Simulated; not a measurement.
# TlI2F, a composed functional: a self-consistent calculation at fixed positions

Program: an electronic-structure code (development build), plane waves with its own PAW datasets. The system is an isolated atom, molecule or cluster in a periodic box.

## Input

Lengths are in Å, energies in eV and positions fractional. Keys for the starting density, mixing and convergence are left out.

```yaml
crystal:
  lattice:
    - [16.408272, 0.0, 0.0]
    - [0.0, 16.408272, 0.0]
    - [0.0, 0.0, 16.408272]
  atoms:
    - { symbol: Tl, position: [0.5, 0.5, 0.5] }
    - { symbol: I, position: [0.657835239, 0.5, 0.5] }
    - { symbol: I, position: [0.421082381, 0.636689326, 0.5] }
    - { symbol: F, position: [0.438302452, 0.393136712, 0.5] }
kpoints:
  mp_grid: { grid: [1, 1, 1], shift: [0, 0, 0] }
magnetization:
  spin_polarized: false
scf:
  occupations: { method: cold, width: 0.0363 }
hamiltonian:
  pseudopotentials: { kind: paw }
  xc:
    exchange: pbe
    correlation: pbe
    exx: [{ coeff: 0.367, omega: 0.699 }, { coeff: 0.069 }]
basis:
  ecutwfc: 420
```

## Result

- Free energy: -27293.7383 eV per cell, -6823.4346 eV per atom (its zero depends on the PAW datasets)
- Valence electrons: 54
- k-points at the start of the run: 1
- Spin: not polarised

Electrons near each atom are the smooth valence density's integral over a sphere (radii in Å: Tl 1.40, I 1.40, F 0.96). The spheres may overlap, only waves up to 11 Å⁻¹ are summed, and the values aren't ionic charges.

| Atom | Electrons |
|---|---|
| Tl 1 | 11.39 |
| I 2 | 15.10 |
| I 3 | 15.10 |
| F 4 | 6.69 |

Long-wave Fourier components of the smooth valence density, as its integral over the cell times exp(-iG·r), in electrons:

| h k l | d, Å | Re | Im |
|---|---|---|---|
| 0 0 1 | 16.408 | -52.9 | 0.00 |
| 0 1 0 | 16.408 | -45.5 | 8.16 |
| 1 0 0 | 16.408 | -42.8 | 3.32 |
| 0 1 1 | 11.602 | 44.6 | -7.93 |
| 0 1 -1 | 11.602 | 44.6 | -7.93 |
| 1 0 1 | 11.602 | 42.0 | -3.22 |
| 1 0 -1 | 11.602 | 42.0 | -3.22 |
| 1 1 0 | 11.602 | 39.7 | -13.3 |
| 1 -1 0 | 11.602 | 31.3 | 0.32 |
| 1 1 1 | 9.473 | -38.9 | 12.9 |
| 1 1 -1 | 9.473 | -38.9 | 12.9 |
| 1 -1 1 | 9.473 | -30.8 | -0.29 |
| 1 -1 -1 | 9.473 | -30.8 | -0.29 |
| 0 0 2 | 8.204 | 49.9 | 0.00 |

This state isn't known to be the ground state.
